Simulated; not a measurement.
# Cl2S2Ti2, r2SCAN: a self-consistent calculation at fixed positions

Program: an electronic-structure code (development build), plane waves with its own PAW datasets. The cell is a known structure type with other elements put in, at an estimated volume. It was generated, and needn't be a real material.

## Input

Lengths are in Å, energies in eV and positions fractional. Keys for the starting density, mixing and convergence are left out.

```yaml
crystal:
  lattice:
    - [1.91186309, 3.3114424, 0.0]
    - [-1.91186309, 3.3114424, 0.0]
    - [0.0, -2.2076276, 9.78664452]
  atoms:
    - { symbol: Cl, position: [0.3868, 0.3868, 0.1604] }
    - { symbol: Cl, position: [0.6132, 0.6132, 0.8396] }
    - { symbol: S, position: [0.2039, 0.2039, 0.6117] }
    - { symbol: S, position: [0.7961, 0.7961, 0.3883] }
    - { symbol: Ti, position: [0.1194, 0.1194, 0.3582] }
    - { symbol: Ti, position: [0.8806, 0.8806, 0.6418] }
kpoints:
  mp_grid: { grid: [6, 6, 2], shift: [0.0, 0.0, 0.0] }
magnetization:
  spin_polarized: false
scf:
  occupations: { method: gaussian, width: 0.0417 }
  lower_state_search: "off"
hamiltonian:
  pseudopotentials: { kind: paw }
  xc: r2scan
basis:
  ecutwfc: 500
```

## Result

- Free energy: -8994.7364 eV per cell, -1499.1227 eV per atom (its zero depends on the PAW datasets)
- Energy extrapolated to zero smearing: -8994.7334 eV per cell
- Valence electrons: 50
- k-points at the start of the run: 26
- Spin: not polarised

Electrons near each atom are the smooth valence density's integral over a sphere (radii in Å: Cl 1.28, S 1.32, Ti 1.40). The spheres may overlap, only waves up to 11 Å⁻¹ are summed, and the values aren't ionic charges.

| Atom | Electrons |
|---|---|
| Cl 1 | 6.13 |
| Cl 2 | 6.13 |
| S 3 | 5.83 |
| S 4 | 5.83 |
| Ti 5 | 11.25 |
| Ti 6 | 11.25 |

Long-wave Fourier components of the smooth valence density, as its integral over the cell times exp(-iG·r), in electrons:

| h k l | d, Å | Re | Im |
|---|---|---|---|
| 0 0 1 | 9.787 | -15.5 | 0.00 |
| 0 0 2 | 4.893 | -7.04 | 0.00 |
| 1 0 0 | 3.291 | 7.10 | 0.00 |
| 1 1 -1 | 3.291 | 7.10 | 0.00 |
| 0 1 0 | 3.291 | 7.10 | 0.00 |
| 0 0 3 | 3.262 | 9.03 | 0.00 |
| 1 0 -1 | 3.230 | -2.86 | 0.00 |
| 1 1 0 | 3.230 | -2.86 | 0.00 |
| 0 1 -1 | 3.230 | -2.86 | 0.00 |
| 1 0 1 | 3.018 | -19.0 | 0.00 |
| 1 1 -2 | 3.018 | -19.0 | 0.00 |
| 0 1 1 | 3.018 | -19.0 | 0.00 |
| 1 0 -2 | 2.884 | -0.41 | 0.00 |
| 1 1 1 | 2.884 | -0.41 | 0.00 |

This state isn't known to be the ground state.
